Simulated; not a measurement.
# SnSrCa2S4, RPBE with spin-orbit coupling: a self-consistent calculation at fixed positions

Program: an electronic-structure code (development build), plane waves with its own PAW datasets. The cell is a known structure type with other elements put in, at an estimated volume, with no exact symmetry. It was generated, and needn't be a real material.

## Input

Lengths are in Å, energies in eV and positions fractional. Keys for the starting density, mixing and convergence are left out.

```yaml
crystal:
  lattice:
    - [-3.66840879, 3.5876096, 4.46474642]
    - [3.64355527, -3.61139171, 4.46384567]
    - [3.56922494, 3.51220786, -4.48474678]
  atoms:
    - { symbol: Sn, position: [0.037827, 0.04008, 0.031431] }
    - { symbol: Sr, position: [0.488876, 0.488818, 0.963101] }
    - { symbol: Ca, position: [0.25851, 0.713474, 0.50744] }
    - { symbol: Ca, position: [0.779796, 0.281756, 0.513907] }
    - { symbol: S, position: [0.052736, 0.988729, 0.403055] }
    - { symbol: S, position: [0.887189, 0.295784, 0.930912] }
    - { symbol: S, position: [0.647277, 0.677226, 0.592059] }
    - { symbol: S, position: [0.389466, 0.982956, 0.016123] }
kpoints:
  mp_grid: { grid: [3, 3, 4], shift: [0.0, 0.0, 0.5] }
magnetization:
  noncollinear: true
  spin_orbit: true
scf:
  occupations: { method: fermi_dirac, width: 0.0124 }
hamiltonian:
  pseudopotentials: { kind: paw_fr }
  xc: rpbe
basis:
  ecutwfc: 420
```

## Result

- Free energy: -16860.1585 eV per cell, -2107.5198 eV per atom (its zero depends on the PAW datasets)
- Energy extrapolated to zero smearing: -16860.1583 eV per cell
- Valence electrons: 68
- k-points at the start of the run: 18
- Spin: spinor wavefunctions, with every site's spin moment under 0.01 μB

Electrons near each atom are the smooth valence density's integral over a sphere (radii in Å: Sn 1.40, Sr 1.40, Ca 1.40, S 1.32). The spheres may overlap, only waves up to 11 Å⁻¹ are summed, and the values aren't ionic charges.

| Atom | Electrons |
|---|---|
| Sn 1 | 12.36 |
| Sr 2 | 7.91 |
| Ca 3 | 8.55 |
| Ca 4 | 8.51 |
| S 5 | 5.33 |
| S 6 | 5.49 |
| S 7 | 5.37 |
| S 8 | 5.39 |

Long-wave Fourier components of the smooth valence density, as its integral over the cell times exp(-iG·r), in electrons:

| h k l | d, Å | Re | Im |
|---|---|---|---|
| 1 0 -1 | 5.626 | 6.54 | 0.97 |
| 0 1 0 | 5.594 | 6.73 | -2.87 |
| 0 1 -1 | 5.571 | 8.78 | -1.84 |
| 1 0 0 | 5.541 | 6.44 | -0.97 |
| 1 -1 0 | 5.130 | 4.33 | 1.13 |
| 0 0 1 | 4.990 | 3.56 | 1.80 |
| 1 1 -1 | 4.464 | -3.69 | -3.27 |
| 1 -1 -1 | 3.605 | 17.9 | 1.20 |
| 1 -1 1 | 3.549 | 13.5 | -3.54 |
| 2 0 -1 | 3.368 | 26.1 | 7.07 |
| 0 2 -1 | 3.368 | 23.7 | 6.48 |
| 1 1 -2 | 3.340 | 24.9 | -13.3 |
| 1 1 0 | 3.314 | 25.2 | -13.6 |
| 2 -1 -1 | 3.057 | 2.39 | 6.62 |

This state isn't known to be the ground state.
